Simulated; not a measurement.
# S8Na4As4, PBE: a self-consistent calculation at fixed positions

Program: an electronic-structure code (development build), plane waves with its own PAW datasets. The cell is a slab in vacuum. It was generated, and needn't be a real material.

## Input

Lengths are in Å, energies in eV and positions fractional. Keys for the starting density, mixing and convergence are left out.

```yaml
crystal:
  lattice:
    - [5.55327, 0.0, 0.0]
    - [-0.209374, -11.715545, 0.0]
    - [0.0, 0.0, 22.55023481]
  atoms:
    - { symbol: S, position: [0.23263, 0.124139, 0.37958366] }
    - { symbol: S, position: [0.313561, 0.647265, 0.59730207] }
    - { symbol: S, position: [0.813639, 0.900602, 0.59747404] }
    - { symbol: S, position: [0.72641, 0.377544, 0.37693621] }
    - { symbol: Na, position: [0.771531, 0.151373, 0.62159827] }
    - { symbol: Na, position: [0.81285, 0.652392, 0.61757731] }
    - { symbol: Na, position: [0.309294, 0.902662, 0.61788731] }
    - { symbol: Na, position: [0.276137, 0.402607, 0.62306379] }
    - { symbol: S, position: [0.654282, 0.174464, 0.49507507] }
    - { symbol: S, position: [0.88266, 0.672704, 0.481472] }
    - { symbol: S, position: [0.387209, 0.846906, 0.48139205] }
    - { symbol: S, position: [0.15066, 0.35523, 0.49181139] }
    - { symbol: As, position: [0.238812, 0.155273, 0.47901538] }
    - { symbol: As, position: [0.30732, 0.653667, 0.49738838] }
    - { symbol: As, position: [0.802812, 0.868844, 0.49964588] }
    - { symbol: As, position: [0.746057, 0.373681, 0.47577282] }
kpoints:
  mp_grid: { grid: [3, 2, 1], shift: [0.5, 0.0, 0.0] }
magnetization:
  spin_polarized: false
scf:
  occupations: { method: fermi_dirac }
  lower_state_search: "off"
hamiltonian:
  pseudopotentials: { kind: paw }
  xc: pbe
efield:
  axis: 3
  dipole_correction: true
basis:
  ecutwfc: 420
```

## Result

- Free energy: -32590.0011 eV per cell, -2036.8751 eV per atom (its zero depends on the PAW datasets)
- Energy extrapolated to zero smearing: -32589.8576 eV per cell
- Valence electrons: 144
- k-points at the start of the run: 4
- Spin: not polarised

Electrons near each atom are the smooth valence density's integral over a sphere (radii in Å: S 1.32, Na 1.40, As 1.40). The spheres may overlap, only waves up to 11 Å⁻¹ are summed, and the values aren't ionic charges.

| Atom | Electrons |
|---|---|
| S 1 | 5.05 |
| S 2 | 5.35 |
| S 3 | 5.36 |
| S 4 | 5.09 |
| Na 5 | 8.17 |
| Na 6 | 8.22 |
| Na 7 | 8.20 |
| Na 8 | 8.16 |
| S 9 | 5.26 |
| S 10 | 5.23 |
| S 11 | 5.27 |
| S 12 | 5.28 |
| As 13 | 13.96 |
| As 14 | 13.96 |
| As 15 | 13.97 |
| As 16 | 14.04 |

Long-wave Fourier components of the smooth valence density, as the integral over the cell of the density times exp(-iG·r), in electrons:

| h k l | d, Å | Re | Im |
|---|---|---|---|
| 0 0 1 | 22.550 | -127 | 16.4 |
| 0 1 0 | 11.716 | 0.47 | 0.23 |
| 0 0 2 | 11.275 | 85.5 | -21.6 |
| 0 1 1 | 10.396 | -12.4 | -0.13 |
| 0 1 -1 | 10.396 | 11.5 | -2.78 |
| 0 1 2 | 8.124 | 19.2 | 1.53 |
| 0 1 -2 | 8.124 | -18.8 | 6.20 |
| 0 0 3 | 7.517 | -42.1 | 11.1 |
| 0 1 3 | 6.327 | -18.6 | -2.22 |
| 0 1 -3 | 6.327 | 19.1 | -7.83 |
| 0 2 0 | 5.858 | -18.7 | 2.95 |
| 0 2 1 | 5.670 | 18.9 | -1.44 |
| 0 2 -1 | 5.670 | 18.1 | -4.07 |
| 0 0 4 | 5.638 | 17.1 | 10.9 |

This state isn't known to be the ground state.
